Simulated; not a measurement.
# LuMn6Ge6, r2SCAN: a self-consistent calculation at fixed positions

Program: an electronic-structure code (development build), plane waves with its own PAW datasets. The cell is strained, with displaced atoms. It was generated, and needn't be a real material.

## Input

Lengths are in Å, energies in eV and positions fractional. Keys for the starting density, mixing and convergence are left out.

```yaml
crystal:
  lattice:
    - [5.191286, -0.013059, 0.057687]
    - [-2.606952, 4.464469, -0.037786]
    - [0.090043, -0.016117, 8.412417]
  atoms:
    - { symbol: Lu, position: [0.002242, 0.029688, 0.012799] }
    - { symbol: Mn, position: [0.526018, 0.011688, 0.233851] }
    - { symbol: Mn, position: [0.505879, 0.50367, 0.248506] }
    - { symbol: Mn, position: [0.030303, 0.521035, 0.218846] }
    - { symbol: Mn, position: [0.022367, 0.498377, 0.745436] }
    - { symbol: Mn, position: [0.49944, 0.495133, 0.734316] }
    - { symbol: Mn, position: [0.483849, 0.02023, 0.735227] }
    - { symbol: Ge, position: [0.299187, 0.667233, 0.501929] }
    - { symbol: Ge, position: [0.682106, 0.341948, 0.479578] }
    - { symbol: Ge, position: [0.348285, 0.681514, 0.996564] }
    - { symbol: Ge, position: [0.666881, 0.330548, 0.011135] }
    - { symbol: Ge, position: [0.014153, 0.027681, 0.339794] }
    - { symbol: Ge, position: [0.005062, 0.015438, 0.644749] }
kpoints:
  mp_grid: { grid: [4, 4, 2], shift: [0.0, 0.0, 0.5] }
magnetization:
  spin_polarized: false
scf:
  occupations: { method: fermi_dirac }
  lower_state_search: "off"
hamiltonian:
  pseudopotentials: { kind: paw }
  xc: r2scan
basis:
  ecutwfc: 500
```

## Result

- Free energy: -63982.7416 eV per cell, -4921.7494 eV per atom (its zero depends on the PAW datasets)
- Energy extrapolated to zero smearing: -63982.4212 eV per cell
- Valence electrons: 199
- k-points at the start of the run: 16
- Spin: not polarised

Electrons near each atom are the smooth valence density's integral over a sphere (radii in Å: Lu 1.40, Mn 1.40, Ge 1.40). The spheres may overlap, only waves up to 11 Å⁻¹ are summed, and the values aren't ionic charges.

| Atom | Electrons |
|---|---|
| Lu 1 | 22.94 |
| Mn 2 | 14.88 |
| Mn 3 | 14.80 |
| Mn 4 | 14.87 |
| Mn 5 | 14.72 |
| Mn 6 | 14.66 |
| Mn 7 | 14.72 |
| Ge 8 | 13.09 |
| Ge 9 | 13.05 |
| Ge 10 | 13.28 |
| Ge 11 | 13.29 |
| Ge 12 | 13.05 |
| Ge 13 | 13.04 |

Long-wave Fourier components of the smooth valence density, as its integral over the cell times exp(-iG·r), in electrons:

| h k l | d, Å | Re | Im |
|---|---|---|---|
| 0 0 1 | 8.411 | 9.60 | -4.60 |
| 1 -1 0 | 4.495 | -7.00 | 4.59 |
| 1 0 0 | 4.476 | -2.32 | -4.53 |
| 0 1 0 | 4.458 | -4.48 | -7.31 |
| 0 0 2 | 4.205 | -15.1 | -15.4 |
| 1 -1 1 | 3.999 | 6.71 | 3.04 |
| 1 0 1 | 3.979 | 10.7 | 0.38 |
| 0 1 -1 | 3.945 | 7.67 | -0.19 |
| 0 1 1 | 3.933 | 7.04 | -2.98 |
| 1 -1 -1 | 3.931 | 4.34 | 5.27 |
| 1 0 -1 | 3.924 | 1.02 | 2.58 |
| 1 -1 2 | 3.103 | 9.64 | 3.94 |
| 1 0 2 | 3.091 | 13.5 | 0.05 |
| 0 1 -2 | 3.065 | 11.2 | 1.15 |

This state isn't known to be the ground state.
